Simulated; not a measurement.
# Ge2S2Pr, r2SCAN: a self-consistent calculation at fixed positions

Program: an electronic-structure code (development build), plane waves with its own PAW datasets. The cell is a known structure type with other elements put in, then strained and with its atoms displaced. It was generated, and needn't be a real material.

## Input

Lengths are in Å, energies in eV and positions fractional. Keys for the starting density, mixing and convergence are left out.

```yaml
crystal:
  lattice:
    - [-0.002555, 4.539253, 0.013867]
    - [4.523416, -0.002555, 0.064849]
    - [2.183255, 2.251846, -5.371004]
  atoms:
    - { symbol: Ge, position: [0.4039, 0.36716, 0.238784] }
    - { symbol: Ge, position: [0.647027, 0.595977, 0.714244] }
    - { symbol: S, position: [0.25188, 0.729777, 0.479835] }
    - { symbol: S, position: [0.746525, 0.25479, 0.486034] }
    - { symbol: Pr, position: [0.916904, 0.994571, 0.979325] }
kpoints:
  mp_grid: { grid: [4, 4, 4], shift: [0.5, 0.0, 0.0] }
magnetization:
  spin_polarized: false
scf:
  occupations: { method: fermi_dirac, width: 0.069 }
  lower_state_search: standard
hamiltonian:
  pseudopotentials: { kind: paw }
  xc: r2scan
basis:
  ecutwfc: 500
```

## Result

- Free energy: -17365.3915 eV per cell, -3473.0783 eV per atom (its zero depends on the PAW datasets)
- Energy extrapolated to zero smearing: -17365.2814 eV per cell
- Valence electrons: 53
- k-points at the start of the run: 32
- Spin: not polarised

Electrons near each atom are the smooth valence density's integral over a sphere (radii in Å: Ge 1.40, S 1.32, Pr 1.40). The spheres may overlap, only waves up to 11 Å⁻¹ are summed, and the values aren't ionic charges.

| Atom | Electrons |
|---|---|
| Ge 1 | 12.78 |
| Ge 2 | 12.83 |
| S 3 | 5.33 |
| S 4 | 5.36 |
| Pr 5 | 10.33 |

Long-wave Fourier components of the smooth valence density, as its integral over the cell times exp(-iG·r), in electrons:

| h k l | d, Å | Re | Im |
|---|---|---|---|
| 0 0 1 | 5.409 | -1.62 | -0.03 |
| 0 1 0 | 4.215 | -9.51 | -1.74 |
| 1 0 0 | 4.195 | -9.35 | 6.66 |
| 1 0 1 | 4.176 | -8.05 | 5.10 |
| 0 1 1 | 4.130 | -4.48 | -2.10 |
| 1 -1 0 | 3.206 | 18.7 | -2.32 |
| 1 1 1 | 3.202 | 18.5 | 4.96 |
| 0 1 -1 | 2.859 | 18.8 | -0.97 |
| 1 0 -1 | 2.832 | 18.1 | -2.15 |
| 1 0 2 | 2.815 | 18.7 | 5.75 |
| 1 1 0 | 2.785 | 10.4 | 2.78 |
| 0 1 2 | 2.781 | 18.5 | 7.47 |
| 1 -1 1 | 2.777 | 8.02 | 3.23 |
| 1 -1 -1 | 2.739 | 6.98 | 1.94 |

This state isn't known to be the ground state.
